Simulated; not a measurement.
# ScAs, a composed functional: a self-consistent calculation at fixed positions

Program: an electronic-structure code (development build), plane waves with its own PAW datasets. The cell is strained, with displaced atoms. It was generated, and needn't be a real material.

## Input

Lengths are in Å, energies in eV and positions fractional. Keys for the starting density, mixing and convergence are left out.

```yaml
crystal:
  lattice:
    - [0.003425, 2.789944, 2.796752]
    - [2.779231, 0.009372, 2.790806]
    - [2.789744, 2.79451, -0.001141]
  atoms:
    - { symbol: Sc, position: [0.985492, 0.012015, 0.074687] }
    - { symbol: As, position: [0.496657, 0.443859, 0.542204] }
kpoints:
  mp_grid: { grid: [6, 6, 6], shift: [0.0, 0.0, 0.0] }
magnetization:
  spin_polarized: false
scf:
  occupations: { method: fermi_dirac, width: 0.1445 }
  lower_state_search: "off"
hamiltonian:
  pseudopotentials: { kind: paw }
  xc: { exchange: r2scan, correlation: pbe }
basis:
  ecutwfc: 500
```

## Result

- Free energy: -7007.6409 eV per cell, -3503.8205 eV per atom (its zero depends on the PAW datasets)
- Energy extrapolated to zero smearing: -7007.6378 eV per cell
- Valence electrons: 26
- k-points at the start of the run: 112
- Spin: not polarised

Electrons near each atom are the smooth valence density's integral over a sphere (radii in Å: Sc 1.40, As 1.40). The spheres may overlap, only waves up to 11 Å⁻¹ are summed, and the values aren't ionic charges.

| Atom | Electrons |
|---|---|
| Sc 1 | 9.46 |
| As 2 | 14.33 |

Long-wave Fourier components of the smooth valence density, as its integral over the cell times exp(-iG·r), in electrons:

| h k l | d, Å | Re | Im |
|---|---|---|---|
| 0 0 1 | 3.226 | -4.38 | -0.22 |
| 1 1 1 | 3.224 | -4.64 | -4.11 |
| 1 0 0 | 3.219 | -4.05 | 0.39 |
| 0 1 0 | 3.210 | -3.37 | -4.20 |
| 1 1 0 | 2.794 | 14.8 | 3.62 |
| 1 0 1 | 2.788 | 14.8 | -4.49 |
| 0 1 1 | 2.783 | 14.5 | -2.16 |
| 2 1 1 | 1.975 | 10.7 | -0.51 |
| 1 1 2 | 1.974 | 9.31 | -4.26 |
| 1 0 -1 | 1.974 | 10.1 | 4.07 |
| 0 1 -1 | 1.972 | 9.37 | 5.58 |
| 1 2 1 | 1.969 | 9.68 | 1.10 |
| 1 -1 0 | 1.964 | 10.5 | -1.61 |
| 2 1 0 | 1.685 | -2.29 | -1.87 |

This state isn't known to be the ground state.
